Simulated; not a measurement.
# La2Rh2O6, r2SCAN: a self-consistent calculation at fixed positions

Program: an electronic-structure code (development build), plane waves with its own PAW datasets. The cell is a known structure type with other elements put in, at an estimated volume. It was generated, and needn't be a real material.

## Input

Lengths are in Å, energies in eV and positions fractional. Keys for the starting density, mixing and convergence are left out.

```yaml
crystal:
  lattice:
    - [2.727844, 1.57492, 4.37068]
    - [-2.727844, 1.57492, 4.37068]
    - [0.0, -3.14984, 4.37068]
  atoms:
    - { symbol: La, position: [0.25, 0.25, 0.25] }
    - { symbol: La, position: [0.75, 0.75, 0.75] }
    - { symbol: Rh, position: [0.0, 0.0, 0.0] }
    - { symbol: Rh, position: [0.5, 0.5, 0.5] }
    - { symbol: O, position: [0.7903, 0.7097, 0.25] }
    - { symbol: O, position: [0.25, 0.7903, 0.7097] }
    - { symbol: O, position: [0.7097, 0.25, 0.7903] }
    - { symbol: O, position: [0.2097, 0.2903, 0.75] }
    - { symbol: O, position: [0.75, 0.2097, 0.2903] }
    - { symbol: O, position: [0.2903, 0.75, 0.2097] }
kpoints:
  mp_grid: { grid: [4, 4, 4], shift: [0.5, 0.5, 0.5] }
magnetization:
  spin_polarized: false
scf:
  occupations: { method: cold, width: 0.0965 }
  lower_state_search: "off"
hamiltonian:
  pseudopotentials: { kind: paw }
  xc: r2scan
basis:
  ecutwfc: 500
```

## Result

- Free energy: -28777.5163 eV per cell, -2877.7516 eV per atom (its zero depends on the PAW datasets)
- Energy extrapolated to zero smearing: -28777.5163 eV per cell
- Valence electrons: 92
- k-points at the start of the run: 10
- Spin: not polarised

Electrons near each atom are the smooth valence density's integral over a sphere (radii in Å: La 1.40, Rh 1.40, O 0.95). The spheres may overlap, only waves up to 11 Å⁻¹ are summed, and the values aren't ionic charges.

| Atom | Electrons |
|---|---|
| La 1 | 8.17 |
| La 2 | 8.17 |
| Rh 3 | 17.52 |
| Rh 4 | 17.52 |
| O 5 | 5.85 |
| O 6 | 5.85 |
| O 7 | 5.85 |
| O 8 | 5.85 |
| O 9 | 5.85 |
| O 10 | 5.85 |

Long-wave Fourier components of the smooth valence density, as the integral over the cell of the density times exp(-iG·r), in electrons:

| h k l | d, Å | Re | Im |
|---|---|---|---|
| 1 0 1 | 3.833 | 23.2 | 0.00 |
| 0 1 1 | 3.833 | 23.2 | 0.00 |
| 1 1 0 | 3.833 | 23.2 | 0.00 |
| 1 -1 0 | 2.728 | 17.2 | 0.00 |
| 0 1 -1 | 2.728 | 17.2 | 0.00 |
| 1 0 -1 | 2.728 | 17.2 | 0.00 |
| 2 1 1 | 2.693 | 17.9 | 0.00 |
| 1 1 2 | 2.693 | 17.9 | 0.00 |
| 1 2 1 | 2.693 | 17.9 | 0.00 |
| 2 0 1 | 2.314 | 7.29 | 0.00 |
| 2 1 0 | 2.314 | -7.29 | 0.00 |
| 0 1 2 | 2.314 | 7.29 | 0.00 |
| 0 2 1 | 2.314 | -7.29 | 0.00 |
| 1 0 2 | 2.314 | -7.29 | 0.00 |

This state isn't known to be the ground state.
